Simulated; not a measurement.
# Nb3Mn3Ge3, PBE +U: a self-consistent calculation at fixed positions

Program: an electronic-structure code (development build), plane waves with its own PAW datasets. The cell is strained, with displaced atoms. It was generated, and needn't be a real material.

## Input

Lengths are in Å, energies in eV and positions fractional. Keys for the starting density, mixing and convergence are left out.

```yaml
crystal:
  lattice:
    - [6.614308, -0.021286, 0.009365]
    - [-3.325589, 5.728936, -0.042979]
    - [0.0052, -0.024552, 3.639143]
  atoms:
    - { symbol: Nb, position: [0.610289, 0.006237, 0.545711] }
    - { symbol: Nb, position: [0.427432, 0.404097, 0.518736] }
    - { symbol: Nb, position: [0.044768, 0.64707, 0.539117] }
    - { symbol: Mn, position: [0.233969, 0.979189, 0.044044] }
    - { symbol: Mn, position: [0.760605, 0.758176, 0.037613] }
    - { symbol: Mn, position: [0.982299, 0.292729, 0.052459] }
    - { symbol: Ge, position: [0.397076, 0.729568, 0.00737] }
    - { symbol: Ge, position: [0.72359, 0.405294, 0.018275] }
    - { symbol: Ge, position: [0.970128, 0.960701, 0.515622] }
kpoints:
  mp_grid: { grid: [3, 3, 5], shift: [0.5, 0.0, 0.0] }
magnetization:
  spin_polarized: false
scf:
  occupations: { method: fermi_dirac, width: 0.0551 }
  lower_state_search: "off"
hamiltonian:
  pseudopotentials: { kind: paw }
  xc: pbe
  hubbard:
    projectors: all-electron-ortho-atomic
    sites:
      - { species: Mn, l: d, u_eff: 5.46 }
      - { species: Nb, l: d, u_eff: 3.61 }
basis:
  ecutwfc: 420
```

## Result

- Free energy: -38207.5270 eV per cell, -4245.2808 eV per atom (its zero depends on the PAW datasets)
- Energy extrapolated to zero smearing: -38207.5107 eV per cell
- Valence electrons: 126
- k-points at the start of the run: 23
- Spin: not polarised

Electrons near each atom are the smooth valence density's integral over a sphere (radii in Å: Nb 1.40, Mn 1.40, Ge 1.40). The spheres may overlap, only waves up to 11 Å⁻¹ are summed, and the values aren't ionic charges.

| Atom | Electrons |
|---|---|
| Nb 1 | 11.49 |
| Nb 2 | 11.13 |
| Nb 3 | 11.58 |
| Mn 4 | 14.75 |
| Mn 5 | 15.30 |
| Mn 6 | 14.60 |
| Ge 7 | 13.69 |
| Ge 8 | 13.71 |
| Ge 9 | 13.82 |

Eigenvalues of the Hubbard occupation matrices (for one spin):

- Nb 1 4d: 0.31 0.40 0.43 0.54 0.57
- Nb 2 4d: 0.30 0.31 0.44 0.52 0.59
- Nb 3 4d: 0.36 0.41 0.44 0.48 0.60
- Mn 4 3d: 0.14 0.17 0.86 0.87 0.88
- Mn 5 3d: 0.25 0.43 0.69 0.84 0.85
- Mn 6 3d: 0.09 0.21 0.86 0.87 0.90

Long-wave Fourier components of the smooth valence density, as its integral over the cell times exp(-iG·r), in electrons:

| h k l | d, Å | Re | Im |
|---|---|---|---|
| 1 -1 0 | 5.742 | 2.69 | -3.87 |
| 0 1 0 | 5.718 | 6.04 | 12.8 |
| 1 0 0 | 5.710 | 8.31 | 7.89 |
| 0 0 1 | 3.639 | 20.2 | -5.05 |
| 1 -2 0 | 3.312 | 6.16 | -5.64 |
| 2 -1 0 | 3.307 | 1.58 | 2.37 |
| 1 1 0 | 3.293 | 8.59 | -12.2 |
| 0 1 -1 | 3.089 | -6.18 | 2.43 |
| 1 -1 1 | 3.086 | -8.91 | -1.37 |
| 1 0 -1 | 3.075 | -2.85 | 6.82 |
| 1 0 1 | 3.063 | -2.42 | 0.81 |
| 1 -1 -1 | 3.061 | -8.12 | 1.83 |
| 0 1 1 | 3.051 | -9.53 | 2.69 |
| 2 -2 0 | 2.871 | 0.68 | -10.8 |

A later search on this cell and these settings reached a state 5.4 meV per atom lower, so the state above isn't the ground state.
